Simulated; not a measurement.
# C2NH5, r2SCANh: a self-consistent calculation at fixed positions

Program: an electronic-structure code (development build), plane waves with its own PAW datasets. The system is an isolated atom, molecule or cluster in a periodic box.

## Input

Lengths are in Å, energies in eV and positions fractional. Keys for the starting density, mixing and convergence are left out.

```yaml
crystal:
  lattice:
    - [10.236743, 0.0, 0.0]
    - [0.0, 12.120627, 0.0]
    - [0.0, 0.0, 10.808478]
  atoms:
    - { symbol: C, position: [0.519376318, 0.597274027, 0.525443025] }
    - { symbol: C, position: [0.516869118, 0.489311483, 0.550550435] }
    - { symbol: "N", position: [0.435209851, 0.4177394, 0.449310205] }
    - { symbol: H, position: [0.571918617, 0.65190276, 0.592810912] }
    - { symbol: H, position: [0.447245077, 0.649635926, 0.45922651] }
    - { symbol: H, position: [0.587841892, 0.447343707, 0.609643762] }
    - { symbol: H, position: [0.412158108, 0.34809724, 0.507701696] }
    - { symbol: H, position: [0.498274501, 0.397852564, 0.390356238] }
kpoints:
  mp_grid: { grid: [1, 1, 1], shift: [0, 0, 0] }
magnetization:
  spin_polarized: false
scf:
  occupations: { method: fixed }
hamiltonian:
  pseudopotentials: { kind: paw }
  xc: r2scanh
basis:
  ecutwfc: 500
```

## Result

- Free energy: -966.4611 eV per cell, -120.8076 eV per atom (its zero depends on the PAW datasets)
- Valence electrons: 18
- k-points at the start of the run: 1
- Spin: not polarised

Electrons near each atom are the smooth valence density's integral over a sphere (radii in Å: C 1.06, N 1.02, H 0.66). The spheres may overlap, only waves up to 11 Å⁻¹ are summed, and the values aren't ionic charges.

| Atom | Electrons |
|---|---|
| C 1 | 4.41 |
| C 2 | 4.40 |
| N 3 | 5.31 |
| H 4 | 0.84 |
| H 5 | 0.73 |
| H 6 | 0.86 |
| H 7 | 0.86 |
| H 8 | 1.13 |

Long-wave Fourier components of the smooth valence density, as its integral over the cell times exp(-iG·r), in electrons:

| h k l | d, Å | Re | Im |
|---|---|---|---|
| 0 1 0 | 12.121 | -14.7 | -0.49 |
| 0 0 1 | 10.809 | -16.2 | 0.55 |
| 1 0 0 | 10.237 | -16.3 | -1.08 |
| 0 1 1 | 8.067 | 11.9 | -0.19 |
| 0 1 -1 | 8.067 | 14.7 | 0.93 |
| 1 1 0 | 7.821 | 11.9 | 1.06 |
| 1 -1 0 | 7.821 | 14.9 | 0.50 |
| 1 0 1 | 7.432 | 13.3 | 0.56 |
| 1 0 -1 | 7.432 | 16.1 | 1.63 |
| 1 1 1 | 6.336 | -8.28 | -0.26 |
| 1 1 -1 | 6.336 | -13.1 | -1.68 |
| 1 -1 1 | 6.336 | -13.6 | -0.24 |
| 1 -1 -1 | 6.336 | -13.4 | -1.01 |
| 0 2 0 | 6.060 | 7.30 | 1.52 |

This state isn't known to be the ground state.
